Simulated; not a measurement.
# La2Sn6, PBE: a self-consistent calculation at fixed positions

Program: an electronic-structure code (development build), plane waves with its own PAW datasets. The cell is a known structure type with other elements put in, at an estimated volume. It was generated, and needn't be a real material.

## Input

Lengths are in Å, energies in eV and positions fractional. Keys for the starting density, mixing and convergence are left out.

```yaml
crystal:
  lattice:
    - [7.168505, 0.0, 0.0]
    - [-3.584253, 6.208113, 0.0]
    - [0.0, 0.0, 5.424059]
  atoms:
    - { symbol: La, position: [0.3333, 0.6667, 0.25] }
    - { symbol: La, position: [0.6666, 0.3333, 0.75] }
    - { symbol: Sn, position: [0.71861, 0.85931, 0.75] }
    - { symbol: Sn, position: [0.8593, 0.71861, 0.25] }
    - { symbol: Sn, position: [0.14069, 0.8593, 0.75] }
    - { symbol: Sn, position: [0.28139, 0.14069, 0.25] }
    - { symbol: Sn, position: [0.1407, 0.28139, 0.75] }
    - { symbol: Sn, position: [0.85931, 0.1407, 0.25] }
kpoints:
  mp_grid: { grid: [3, 3, 4], shift: [0.0, 0.0, 0.0] }
magnetization:
  spin_polarized: false
scf:
  occupations: { method: fermi_dirac }
  lower_state_search: "off"
hamiltonian:
  pseudopotentials: { kind: paw }
  xc: pbe
basis:
  ecutwfc: 420
```

## Result

- Free energy: -48648.8356 eV per cell, -6081.1044 eV per atom (its zero depends on the PAW datasets)
- Energy extrapolated to zero smearing: -48648.7434 eV per cell
- Valence electrons: 106
- k-points at the start of the run: 12
- Spin: not polarised

Electrons near each atom are the smooth valence density's integral over a sphere (radii in Å: La 1.40, Sn 1.40). The spheres may overlap, only waves up to 11 Å⁻¹ are summed, and the values aren't ionic charges.

| Atom | Electrons |
|---|---|
| La 1 | 8.14 |
| La 2 | 8.14 |
| Sn 3 | 12.24 |
| Sn 4 | 12.24 |
| Sn 5 | 12.24 |
| Sn 6 | 12.24 |
| Sn 7 | 12.24 |
| Sn 8 | 12.24 |

Long-wave Fourier components of the smooth valence density, as the integral over the cell of the density times exp(-iG·r), in electrons:

| h k l | d, Å | Re | Im |
|---|---|---|---|
| 0 1 0 | 6.208 | 17.5 | 0.00 |
| 1 0 0 | 6.208 | 17.5 | 0.00 |
| 1 -1 0 | 6.208 | 17.5 | 0.00 |
| 0 1 1 | 4.085 | -1.11 | 0.00 |
| 0 1 -1 | 4.085 | 1.11 | 0.00 |
| 1 0 1 | 4.085 | 1.11 | 0.00 |
| 1 0 -1 | 4.085 | -1.11 | 0.00 |
| 1 -1 1 | 4.085 | -1.11 | 0.00 |
| 1 -1 -1 | 4.085 | 1.11 | 0.00 |
| 1 1 0 | 3.584 | -4.20 | 0.00 |
| 1 -2 0 | 3.584 | -4.20 | 0.00 |
| 2 -1 0 | 3.584 | -4.20 | 0.01 |
| 0 2 0 | 3.104 | -26.2 | 0.00 |
| 2 0 0 | 3.104 | -26.2 | 0.00 |

This state isn't known to be the ground state.
